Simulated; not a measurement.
# Ni2Si6Y2, BLYP: a self-consistent calculation at fixed positions

Program: an electronic-structure code (development build), plane waves with its own PAW datasets. The cell is strained, with displaced atoms. It was generated, and needn't be a real material.

## Input

Lengths are in Å, energies in eV and positions fractional. Keys for the starting density, mixing and convergence are left out.

```yaml
crystal:
  lattice:
    - [-4.097851, -0.042082, 0.04119]
    - [-0.041421, -3.958806, -0.113074]
    - [-0.086929, 2.279606, 10.566467]
  atoms:
    - { symbol: Ni, position: [0.487958, 0.606561, 0.237962] }
    - { symbol: Si, position: [0.007587, 0.525615, 0.114909] }
    - { symbol: "Y", position: [0.014965, 0.125498, 0.320132] }
    - { symbol: Si, position: [0.481877, 0.063346, 0.120939] }
    - { symbol: Si, position: [0.510938, 0.329496, 0.576509] }
    - { symbol: Ni, position: [0.495825, 0.394841, 0.785623] }
    - { symbol: Si, position: [0.484253, 0.717901, 0.442225] }
    - { symbol: "Y", position: [0.982752, 0.859533, 0.647389] }
    - { symbol: Si, position: [0.00366, 0.410518, 0.889917] }
    - { symbol: Si, position: [0.492318, 0.941028, 0.879507] }
kpoints:
  mp_grid: { grid: [5, 5, 2], shift: [0.0, 0.0, 0.5] }
magnetization:
  spin_polarized: false
scf:
  occupations: { method: fermi_dirac, width: 0.1211 }
  lower_state_search: "off"
hamiltonian:
  pseudopotentials: { kind: paw }
  xc: blyp
basis:
  ecutwfc: 420
```

## Result

- Free energy: -23259.8716 eV per cell, -2325.9872 eV per atom (its zero depends on the PAW datasets)
- Energy extrapolated to zero smearing: -23259.8006 eV per cell
- Valence electrons: 82
- k-points at the start of the run: 25
- Spin: not polarised

Electrons near each atom are the smooth valence density's integral over a sphere (radii in Å: Ni 1.38, Si 1.40, Y 1.40). The spheres may overlap, only waves up to 11 Å⁻¹ are summed, and the values aren't ionic charges.

| Atom | Electrons |
|---|---|
| Ni 1 | 18.27 |
| Si 2 | 3.45 |
| Y 3 | 9.00 |
| Si 4 | 3.48 |
| Si 5 | 3.65 |
| Ni 6 | 18.34 |
| Si 7 | 3.72 |
| Y 8 | 8.98 |
| Si 9 | 3.45 |
| Si 10 | 3.54 |

Long-wave Fourier components of the smooth valence density, as its integral over the cell times exp(-iG·r), in electrons:

| h k l | d, Å | Re | Im |
|---|---|---|---|
| 0 0 1 | 10.495 | -1.12 | -1.17 |
| 0 0 2 | 5.248 | -33.8 | 2.57 |
| 1 0 0 | 4.096 | -20.8 | -2.02 |
| 0 1 -1 | 3.926 | -18.4 | -2.55 |
| 0 1 0 | 3.845 | -16.0 | 0.00 |
| 1 0 1 | 3.844 | -9.99 | -1.29 |
| 1 0 -1 | 3.789 | -5.64 | 0.07 |
| 0 1 -2 | 3.530 | 6.03 | 3.92 |
| 0 0 3 | 3.498 | -5.19 | 6.85 |
| 0 1 1 | 3.360 | 4.54 | -3.63 |
| 1 0 2 | 3.263 | 21.1 | -3.44 |
| 1 0 -2 | 3.196 | 18.9 | 6.40 |
| 0 1 -3 | 2.964 | 28.9 | 3.44 |
| 1 1 -1 | 2.860 | 19.1 | 1.67 |

This state isn't known to be the ground state.
